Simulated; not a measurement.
# Tl3AsS3P, PBE: a self-consistent calculation at fixed positions

Program: an electronic-structure code (development build), plane waves with its own PAW datasets. The cell is a crystal's, with a point defect. It was generated, and needn't be a real material.

## Input

Lengths are in Å, energies in eV and positions fractional. Keys for the starting density, mixing and convergence are left out.

```yaml
crystal:
  lattice:
    - [6.469793, -0.098644, -0.170452]
    - [-1.864084, 6.202866, -0.080764]
    - [-1.885387, -2.415507, 5.713129]
  atoms:
    - { symbol: Tl, position: [0.991454, 0.993217, 0.619812] }
    - { symbol: Tl, position: [0.606168, 0.001887, 0.00392] }
    - { symbol: Tl, position: [0.006913, 0.615098, 0.998243] }
    - { symbol: As, position: [0.439265, 0.435603, 0.440332] }
    - { symbol: S, position: [0.426227, 0.431312, 0.068938] }
    - { symbol: S, position: [0.066075, 0.428575, 0.435308] }
    - { symbol: S, position: [0.438705, 0.056416, 0.430359] }
    - { symbol: P, position: [0.364263, 0.821573, 0.566972] }
kpoints:
  mp_grid: { grid: [3, 3, 3], shift: [0.5, 0.5, 0.0] }
magnetization:
  spin_polarized: false
scf:
  occupations: { method: fermi_dirac }
  lower_state_search: "off"
hamiltonian:
  pseudopotentials: { kind: paw }
  xc: pbe
basis:
  ecutwfc: 420
```

## Result

- Free energy: -42649.9162 eV per cell, -5331.2395 eV per atom (its zero depends on the PAW datasets)
- Energy extrapolated to zero smearing: -42649.8579 eV per cell
- Valence electrons: 77
- k-points at the start of the run: 14
- Spin: not polarised

Electrons near each atom are the smooth valence density's integral over a sphere (radii in Å: Tl 1.40, As 1.40, S 1.32, P 1.39). The spheres may overlap, only waves up to 11 Å⁻¹ are summed, and the values aren't ionic charges.

| Atom | Electrons |
|---|---|
| Tl 1 | 11.15 |
| Tl 2 | 11.27 |
| Tl 3 | 11.13 |
| As 4 | 13.93 |
| S 5 | 5.15 |
| S 6 | 5.22 |
| S 7 | 5.53 |
| P 8 | 4.93 |

Long-wave Fourier components of the smooth valence density, as its integral over the cell times exp(-iG·r), in electrons:

| h k l | d, Å | Re | Im |
|---|---|---|---|
| 0 1 0 | 5.616 | -1.39 | -0.23 |
| 0 0 1 | 5.609 | -6.48 | -2.14 |
| 1 0 0 | 5.568 | -6.16 | -6.80 |
| 1 0 -1 | 5.239 | 7.22 | 1.14 |
| 1 -1 0 | 5.223 | 1.80 | 1.19 |
| 0 1 -1 | 5.192 | 6.53 | -3.56 |
| 1 -1 -1 | 3.856 | -20.0 | -2.12 |
| 1 1 -1 | 3.805 | -23.3 | 2.85 |
| 1 -1 1 | 3.789 | -20.0 | 0.41 |
| 0 1 1 | 3.335 | -2.28 | 17.8 |
| 1 1 0 | 3.310 | 0.20 | 18.4 |
| 1 0 1 | 3.303 | 1.59 | 19.7 |
| 1 0 -2 | 3.098 | -10.1 | 8.57 |
| 1 -2 0 | 3.094 | -10.1 | 13.1 |

This state isn't known to be the ground state.
